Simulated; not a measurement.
# Nd4Sb4Au4, PBE: a self-consistent calculation at fixed positions

Program: an electronic-structure code (development build), plane waves with its own PAW datasets. The cell is strained, with displaced atoms. It was generated, and needn't be a real material.

## Input

Lengths are in Å, energies in eV and positions fractional. Keys for the starting density, mixing and convergence are left out.

```yaml
crystal:
  lattice:
    - [2.268168, 3.931785, 0.012588]
    - [-4.544418, 0.00466, -0.002927]
    - [0.010531, 0.046214, 16.353288]
  atoms:
    - { symbol: Nd, position: [0.0331, 0.086152, 0.002322] }
    - { symbol: Nd, position: [0.026004, 0.997337, 0.503308] }
    - { symbol: Sb, position: [0.716405, 0.303128, 0.131826] }
    - { symbol: Sb, position: [0.357004, 0.675457, 0.624306] }
    - { symbol: Sb, position: [0.617672, 0.305848, 0.378294] }
    - { symbol: Sb, position: [0.319161, 0.766163, 0.881059] }
    - { symbol: Au, position: [0.600519, 0.335276, 0.679533] }
    - { symbol: Au, position: [0.24942, 0.579697, 0.181935] }
    - { symbol: Au, position: [0.692243, 0.378533, 0.832378] }
    - { symbol: Au, position: [0.374024, 0.679799, 0.329881] }
    - { symbol: Nd, position: [0.037474, 0.986316, 0.236125] }
    - { symbol: Nd, position: [0.956711, 0.996865, 0.772214] }
kpoints:
  mp_grid: { grid: [5, 5, 2], shift: [0.0, 0.5, 0.5] }
magnetization:
  spin_polarized: false
scf:
  occupations: { method: fermi_dirac }
  lower_state_search: "off"
hamiltonian:
  pseudopotentials: { kind: paw }
  xc: pbe
basis:
  ecutwfc: 420
```

## Result

- Free energy: -107856.6845 eV per cell, -8988.0570 eV per atom (its zero depends on the PAW datasets)
- Energy extrapolated to zero smearing: -107855.4547 eV per cell
- Valence electrons: 192
- k-points at the start of the run: 25
- Spin: not polarised

Electrons near each atom are the smooth valence density's integral over a sphere (radii in Å: Nd 1.40, Sb 1.40, Au 1.40). The spheres may overlap, only waves up to 11 Å⁻¹ are summed, and the values aren't ionic charges.

| Atom | Electrons |
|---|---|
| Nd 1 | 11.52 |
| Nd 2 | 11.47 |
| Sb 3 | 13.60 |
| Sb 4 | 13.29 |
| Sb 5 | 13.30 |
| Sb 6 | 13.42 |
| Au 7 | 18.14 |
| Au 8 | 18.52 |
| Au 9 | 18.30 |
| Au 10 | 18.17 |
| Nd 11 | 11.89 |
| Nd 12 | 11.80 |

Long-wave Fourier components of the smooth valence density, as its integral over the cell times exp(-iG·r), in electrons:

| h k l | d, Å | Re | Im |
|---|---|---|---|
| 0 0 1 | 16.353 | 2.74 | -0.92 |
| 0 0 2 | 8.177 | -40.2 | 3.48 |
| 0 0 3 | 5.451 | -7.66 | 3.97 |
| 0 0 4 | 4.088 | -27.7 | 3.97 |
| 0 1 0 | 3.939 | -13.6 | -5.76 |
| 1 0 0 | 3.934 | -14.1 | -5.93 |
| 1 -1 0 | 3.932 | -13.4 | -3.03 |
| 0 1 1 | 3.831 | 9.86 | -2.29 |
| 1 0 1 | 3.830 | -4.93 | -4.23 |
| 0 1 -1 | 3.828 | -7.60 | -9.55 |
| 1 -1 1 | 3.826 | 13.2 | 5.90 |
| 1 0 -1 | 3.820 | 34.0 | 9.05 |
| 1 -1 -1 | 3.819 | -30.2 | -2.37 |
| 1 0 2 | 3.553 | 10.8 | -8.76 |

This state isn't known to be the ground state.
